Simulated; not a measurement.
# O3TiLa, PBE: a self-consistent calculation at fixed positions

Program: an electronic-structure code (development build), plane waves with its own PAW datasets. The cell is strained, with displaced atoms. It was generated, and needn't be a real material.

## Input

Lengths are in Å, energies in eV and positions fractional. Keys for the starting density, mixing and convergence are left out.

```yaml
crystal:
  lattice:
    - [3.872466, 0.000155, 0.000198]
    - [0.000155, 3.872027, -1.1e-05]
    - [0.000198, -1.1e-05, 3.872359]
  atoms:
    - { symbol: O, position: [0.513645, 0.453841, 0.058373] }
    - { symbol: O, position: [0.00302, 0.54605, 0.510499] }
    - { symbol: O, position: [0.478784, 0.018827, 0.534893] }
    - { symbol: Ti, position: [0.458568, 0.483135, 0.5295] }
    - { symbol: La, position: [0.007156, 0.027032, 0.012982] }
kpoints:
  mp_grid: { grid: [5, 5, 5], shift: [0.5, 0.5, 0.5] }
magnetization:
  spin_polarized: false
scf:
  occupations: { method: fermi_dirac }
  lower_state_search: "off"
hamiltonian:
  pseudopotentials: { kind: paw }
  xc: pbe
basis:
  ecutwfc: 420
```

## Result

- Free energy: -10459.5706 eV per cell, -2091.9141 eV per atom (its zero depends on the PAW datasets)
- Energy extrapolated to zero smearing: -10459.5344 eV per cell
- Valence electrons: 41
- k-points at the start of the run: 63
- Spin: not polarised

Electrons near each atom are the smooth valence density's integral over a sphere (radii in Å: O 0.95, Ti 1.40, La 1.40). The spheres may overlap, only waves up to 11 Å⁻¹ are summed, and the values aren't ionic charges.

| Atom | Electrons |
|---|---|
| O 1 | 5.79 |
| O 2 | 5.79 |
| O 3 | 5.80 |
| Ti 4 | 12.75 |
| La 5 | 8.24 |

Long-wave Fourier components of the smooth valence density, as the integral over the cell of the density times exp(-iG·r), in electrons:

| h k l | d, Å | Re | Im |
|---|---|---|---|
| 1 0 0 | 3.873 | -7.65 | -2.85 |
| 0 0 1 | 3.872 | -8.05 | 0.74 |
| 0 1 0 | 3.872 | -7.63 | -2.52 |
| 1 0 1 | 2.738 | 6.35 | 1.95 |
| 1 1 0 | 2.738 | 5.52 | 3.81 |
| 1 0 -1 | 2.738 | 5.19 | 3.14 |
| 0 1 -1 | 2.738 | 6.45 | -2.34 |
| 0 1 1 | 2.738 | 5.81 | -1.13 |
| 1 -1 0 | 2.738 | 5.87 | -2.29 |
| 1 1 1 | 2.236 | 6.75 | -4.21 |
| 1 -1 1 | 2.236 | 6.11 | -1.30 |
| 1 1 -1 | 2.236 | 7.18 | -1.32 |
| 1 -1 -1 | 2.236 | 6.80 | 1.31 |
| 2 0 0 | 1.936 | 13.8 | 2.33 |

This state isn't known to be the ground state.
